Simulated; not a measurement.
# Ba3Zn2Sb4, PBE: a self-consistent calculation at fixed positions

Program: an electronic-structure code (development build), plane waves with its own PAW datasets. The cell is a known structure type with other elements put in, at an estimated volume, with no exact symmetry. It was generated, and needn't be a real material.

## Input

Lengths are in Å, energies in eV and positions fractional. Keys for the starting density, mixing and convergence are left out.

```yaml
crystal:
  lattice:
    - [-0.00387789, 4.65127139, 0.00807039]
    - [8.7784709, -2.33292852, -0.00869564]
    - [2.95078265, -0.01437159, -6.88026047]
  atoms:
    - { symbol: Ba, position: [0.107243, 0.270732, 0.427683] }
    - { symbol: Ba, position: [0.847559, 0.708521, 0.589927] }
    - { symbol: Ba, position: [0.008353, 0.011974, 0.997947] }
    - { symbol: Zn, position: [0.340865, 0.654674, 0.982629] }
    - { symbol: Zn, position: [0.667665, 0.342278, 0.014274] }
    - { symbol: Sb, position: [0.169577, 0.394994, 0.850639] }
    - { symbol: Sb, position: [0.773804, 0.577616, 0.153993] }
    - { symbol: Sb, position: [0.497957, 0.981959, 0.694091] }
    - { symbol: Sb, position: [0.530515, 0.026988, 0.308843] }
kpoints:
  mp_grid: { grid: [4, 3, 3], shift: [0.5, 0.5, 0.5] }
magnetization:
  spin_polarized: true
scf:
  occupations: { method: fermi_dirac }
hamiltonian:
  pseudopotentials: { kind: paw }
  xc: pbe
basis:
  ecutwfc: 420
```

## Result

- Free energy: -50430.6091 eV per cell, -5603.4010 eV per atom (its zero depends on the PAW datasets)
- Energy extrapolated to zero smearing: -50430.5758 eV per cell
- Valence electrons: 114
- k-points at the start of the run: 18
- Spin: collinear, with every site's spin moment under 0.01 μB

Electrons near each atom are the smooth valence density's integral over a sphere (radii in Å: Ba 1.40, Zn 1.40, Sb 1.40). The spheres may overlap, only waves up to 11 Å⁻¹ are summed, and the values aren't ionic charges.

| Atom | Electrons |
|---|---|
| Ba 1 | 7.40 |
| Ba 2 | 7.36 |
| Ba 3 | 7.46 |
| Zn 4 | 11.26 |
| Zn 5 | 11.37 |
| Sb 6 | 13.31 |
| Sb 7 | 13.28 |
| Sb 8 | 13.24 |
| Sb 9 | 13.25 |

Long-wave Fourier components of the smooth valence density, as its integral over the cell times exp(-iG·r), in electrons:

| h k l | d, Å | Re | Im |
|---|---|---|---|
| 0 1 0 | 8.064 | -3.21 | -3.74 |
| 0 0 1 | 6.879 | 22.3 | 0.93 |
| 0 1 1 | 6.699 | -25.0 | -0.39 |
| 1 -1 0 | 4.469 | -13.2 | 2.94 |
| 1 0 0 | 4.469 | -12.1 | 4.46 |
| 0 1 -1 | 4.439 | -22.6 | -1.64 |
| 0 2 1 | 4.296 | -14.0 | -1.04 |
| 0 2 0 | 4.032 | 18.1 | -1.84 |
| 1 -1 -1 | 3.957 | 18.2 | 0.80 |
| 1 0 1 | 3.943 | 17.4 | 1.55 |
| 0 1 2 | 3.741 | 1.30 | 0.62 |
| 1 0 -1 | 3.578 | -15.2 | -3.07 |
| 1 -1 1 | 3.568 | -12.7 | -1.12 |
| 1 -2 -1 | 3.527 | 17.8 | -0.94 |

This state isn't known to be the ground state.
